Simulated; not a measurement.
# Cd2W2F8, a composed functional: a self-consistent calculation at fixed positions

Program: an electronic-structure code (development build), plane waves with its own PAW datasets. The cell is a known structure type with other elements put in, then strained and with its atoms displaced. It was generated, and needn't be a real material.

## Input

Lengths are in Å, energies in eV and positions fractional. Keys for the starting density, mixing and convergence are left out.

```yaml
crystal:
  lattice:
    - [5.152555, 0.03733, 0.026923]
    - [0.043522, 6.033511, -0.004704]
    - [-0.108803, -0.00505, 5.458878]
  atoms:
    - { symbol: Cd, position: [0.509, 0.685987, 0.265715] }
    - { symbol: Cd, position: [0.527961, 0.321936, 0.729669] }
    - { symbol: W, position: [0.997554, 0.199829, 0.250114] }
    - { symbol: W, position: [0.99025, 0.818308, 0.742787] }
    - { symbol: F, position: [0.226388, 0.101445, 0.948558] }
    - { symbol: F, position: [0.80962, 0.102366, 0.567893] }
    - { symbol: F, position: [0.791569, 0.892783, 0.052052] }
    - { symbol: F, position: [0.245866, 0.912441, 0.426844] }
    - { symbol: F, position: [0.230211, 0.37553, 0.39005] }
    - { symbol: F, position: [0.767325, 0.405444, 0.118517] }
    - { symbol: F, position: [0.772359, 0.609768, 0.627738] }
    - { symbol: F, position: [0.26059, 0.614364, 0.893928] }
kpoints:
  mp_grid: { grid: [4, 3, 4], shift: [0.5, 0.5, 0.5] }
magnetization:
  spin_polarized: false
scf:
  occupations: { method: fermi_dirac }
  lower_state_search: "off"
hamiltonian:
  pseudopotentials: { kind: paw }
  xc: { exchange: r2scan, correlation: pbesol }
basis:
  ecutwfc: 500
```

## Result

- Free energy: -43856.6763 eV per cell, -3654.7230 eV per atom (its zero depends on the PAW datasets)
- Energy extrapolated to zero smearing: -43856.4412 eV per cell
- Valence electrons: 124
- k-points at the start of the run: 24
- Spin: not polarised

Electrons near each atom are the smooth valence density's integral over a sphere (radii in Å: Cd 1.40, W 1.40, F 0.96). The spheres may overlap, only waves up to 11 Å⁻¹ are summed, and the values aren't ionic charges.

| Atom | Electrons |
|---|---|
| Cd 1 | 18.67 |
| Cd 2 | 18.68 |
| W 3 | 13.07 |
| W 4 | 12.77 |
| F 5 | 6.74 |
| F 6 | 6.80 |
| F 7 | 6.78 |
| F 8 | 6.76 |
| F 9 | 6.88 |
| F 10 | 6.85 |
| F 11 | 6.87 |
| F 12 | 6.77 |

Long-wave Fourier components of the smooth valence density, as its integral over the cell times exp(-iG·r), in electrons:

| h k l | d, Å | Re | Im |
|---|---|---|---|
| 0 1 0 | 6.033 | -5.14 | -0.21 |
| 0 0 1 | 5.459 | -3.44 | -0.10 |
| 1 0 0 | 5.152 | -5.22 | 4.06 |
| 0 1 -1 | 4.051 | -5.30 | 1.91 |
| 0 1 1 | 4.045 | 6.52 | 1.88 |
| 1 1 0 | 3.946 | 21.9 | -5.16 |
| 1 -1 0 | 3.890 | 21.9 | -0.59 |
| 1 0 -1 | 3.775 | 5.90 | -0.43 |
| 1 0 1 | 3.720 | -1.42 | 0.11 |
| 1 1 -1 | 3.217 | 38.1 | -4.07 |
| 1 -1 -1 | 3.183 | -38.0 | 0.24 |
| 1 1 1 | 3.179 | -42.0 | 5.40 |
| 1 -1 1 | 3.153 | 38.8 | -0.45 |
| 0 2 0 | 3.017 | -18.0 | 1.60 |

This state isn't known to be the ground state.
